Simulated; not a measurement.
# Br2CNHf2, r2SCAN: a self-consistent calculation at fixed positions

Program: an electronic-structure code (development build), plane waves with its own PAW datasets. The cell is a crystal's, with a point defect. It was generated, and needn't be a real material.

## Input

Lengths are in Å, energies in eV and positions fractional. Keys for the starting density, mixing and convergence are left out.

```yaml
crystal:
  lattice:
    - [4.180895, 0.051149, -0.004968]
    - [0.044246, 3.535544, -0.069377]
    - [-0.010433, -0.16841, 8.244452]
  atoms:
    - { symbol: Br, position: [0.26486, 0.230498, 0.347439] }
    - { symbol: Br, position: [0.725069, 0.771512, 0.658547] }
    - { symbol: C, position: [0.252631, 0.266372, 0.954723] }
    - { symbol: "N", position: [0.768402, 0.769905, 0.043442] }
    - { symbol: Hf, position: [0.257171, 0.726304, 0.097834] }
    - { symbol: Hf, position: [0.743737, 0.205337, 0.893791] }
kpoints:
  mp_grid: { grid: [4, 5, 3], shift: [0.5, 0.5, 0.0] }
magnetization:
  spin_polarized: false
scf:
  occupations: { method: fermi_dirac }
  lower_state_search: "off"
hamiltonian:
  pseudopotentials: { kind: paw }
  xc: r2scan
basis:
  ecutwfc: 500
```

## Result

- Free energy: -37694.8412 eV per cell, -6282.4735 eV per atom (its zero depends on the PAW datasets)
- Energy extrapolated to zero smearing: -37694.8053 eV per cell
- Valence electrons: 75
- k-points at the start of the run: 30
- Spin: not polarised

Electrons near each atom are the smooth valence density's integral over a sphere (radii in Å: Br 1.40, C 1.06, N 1.02, Hf 1.40). The spheres may overlap, only waves up to 11 Å⁻¹ are summed, and the values aren't ionic charges.

| Atom | Electrons |
|---|---|
| Br 1 | 6.17 |
| Br 2 | 6.25 |
| C 3 | 4.05 |
| N 4 | 5.05 |
| Hf 5 | 24.42 |
| Hf 6 | 24.45 |

Long-wave Fourier components of the smooth valence density, as its integral over the cell times exp(-iG·r), in electrons:

| h k l | d, Å | Re | Im |
|---|---|---|---|
| 0 0 1 | 8.240 | 40.2 | 0.91 |
| 1 0 0 | 4.180 | -2.41 | 0.93 |
| 0 0 2 | 4.120 | 14.6 | 0.33 |
| 1 0 -1 | 3.730 | 27.5 | 0.81 |
| 1 0 1 | 3.725 | -28.3 | 0.14 |
| 0 1 0 | 3.533 | 3.66 | 1.52 |
| 0 1 -1 | 3.295 | -16.0 | -2.50 |
| 0 1 1 | 3.201 | 18.8 | 6.52 |
| 1 0 -2 | 2.937 | 24.9 | -1.05 |
| 1 0 2 | 2.932 | -24.6 | -1.10 |
| 0 0 3 | 2.747 | -2.70 | -1.82 |
| 0 1 -2 | 2.736 | -37.6 | -3.88 |
| 1 1 0 | 2.732 | 21.6 | 7.80 |
| 1 -1 0 | 2.666 | -21.6 | 7.33 |

This state isn't known to be the ground state.
